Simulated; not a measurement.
# Si4Nb4Rh4, r2SCAN: a self-consistent calculation at fixed positions

Program: an electronic-structure code (development build), plane waves with its own PAW datasets. The cell is a known structure type with other elements put in, then strained and with its atoms displaced. It was generated, and needn't be a real material.

## Input

Lengths are in Å, energies in eV and positions fractional. Keys for the starting density, mixing and convergence are left out.

```yaml
crystal:
  lattice:
    - [6.484019, -0.089586, 0.008307]
    - [-0.05273, 3.868546, 0.034416]
    - [0.009524, 0.067032, 7.32075]
  atoms:
    - { symbol: Si, position: [0.770168, 0.278852, 0.620844] }
    - { symbol: Si, position: [0.7269, 0.734763, 0.136402] }
    - { symbol: Si, position: [0.2833, 0.302655, 0.913815] }
    - { symbol: Si, position: [0.180497, 0.774054, 0.360389] }
    - { symbol: Nb, position: [0.026194, 0.23131, 0.150111] }
    - { symbol: Nb, position: [0.464508, 0.697448, 0.694429] }
    - { symbol: Nb, position: [0.548126, 0.304177, 0.321917] }
    - { symbol: Nb, position: [0.980675, 0.800022, 0.855119] }
    - { symbol: Rh, position: [0.151266, 0.277423, 0.572741] }
    - { symbol: Rh, position: [0.312204, 0.715753, 0.066295] }
    - { symbol: Rh, position: [0.6615, 0.280912, 0.918815] }
    - { symbol: Rh, position: [0.869329, 0.783224, 0.428263] }
kpoints:
  mp_grid: { grid: [3, 5, 3], shift: [0.5, 0.0, 0.0] }
magnetization:
  spin_polarized: false
scf:
  occupations: { method: fermi_dirac, width: 0.0623 }
  lower_state_search: "off"
hamiltonian:
  pseudopotentials: { kind: paw }
  xc: r2scan
basis:
  ecutwfc: 500
```

## Result

- Free energy: -46477.7672 eV per cell, -3873.1473 eV per atom (its zero depends on the PAW datasets)
- Energy extrapolated to zero smearing: -46477.7191 eV per cell
- Valence electrons: 136
- k-points at the start of the run: 23
- Spin: not polarised

Electrons near each atom are the smooth valence density's integral over a sphere (radii in Å: Si 1.40, Nb 1.40, Rh 1.40). The spheres may overlap, only waves up to 11 Å⁻¹ are summed, and the values aren't ionic charges.

| Atom | Electrons |
|---|---|
| Si 1 | 3.92 |
| Si 2 | 4.00 |
| Si 3 | 4.83 |
| Si 4 | 4.30 |
| Nb 5 | 11.58 |
| Nb 6 | 11.24 |
| Nb 7 | 11.24 |
| Nb 8 | 11.31 |
| Rh 9 | 16.44 |
| Rh 10 | 17.01 |
| Rh 11 | 16.68 |
| Rh 12 | 16.83 |

Long-wave Fourier components of the smooth valence density, as the integral over the cell of the density times exp(-iG·r), in electrons:

| h k l | d, Å | Re | Im |
|---|---|---|---|
| 0 0 1 | 7.320 | 5.16 | 0.57 |
| 1 0 0 | 6.482 | 6.63 | -1.73 |
| 1 0 1 | 4.860 | -9.16 | -5.44 |
| 1 0 -1 | 4.846 | -10.4 | 1.31 |
| 0 1 0 | 3.867 | -7.66 | -0.48 |
| 0 0 2 | 3.660 | 14.6 | 2.43 |
| 0 1 1 | 3.445 | -1.88 | -0.46 |
| 0 1 -1 | 3.394 | -0.48 | 2.50 |
| 1 -1 0 | 3.362 | 6.92 | 0.74 |
| 1 1 0 | 3.281 | 14.8 | 6.38 |
| 2 0 0 | 3.241 | 4.31 | -3.87 |
| 1 0 2 | 3.191 | -21.3 | -4.51 |
| 1 0 -2 | 3.183 | 37.8 | -1.55 |
| 1 -1 -1 | 3.072 | -22.1 | -1.12 |

This state isn't known to be the ground state.
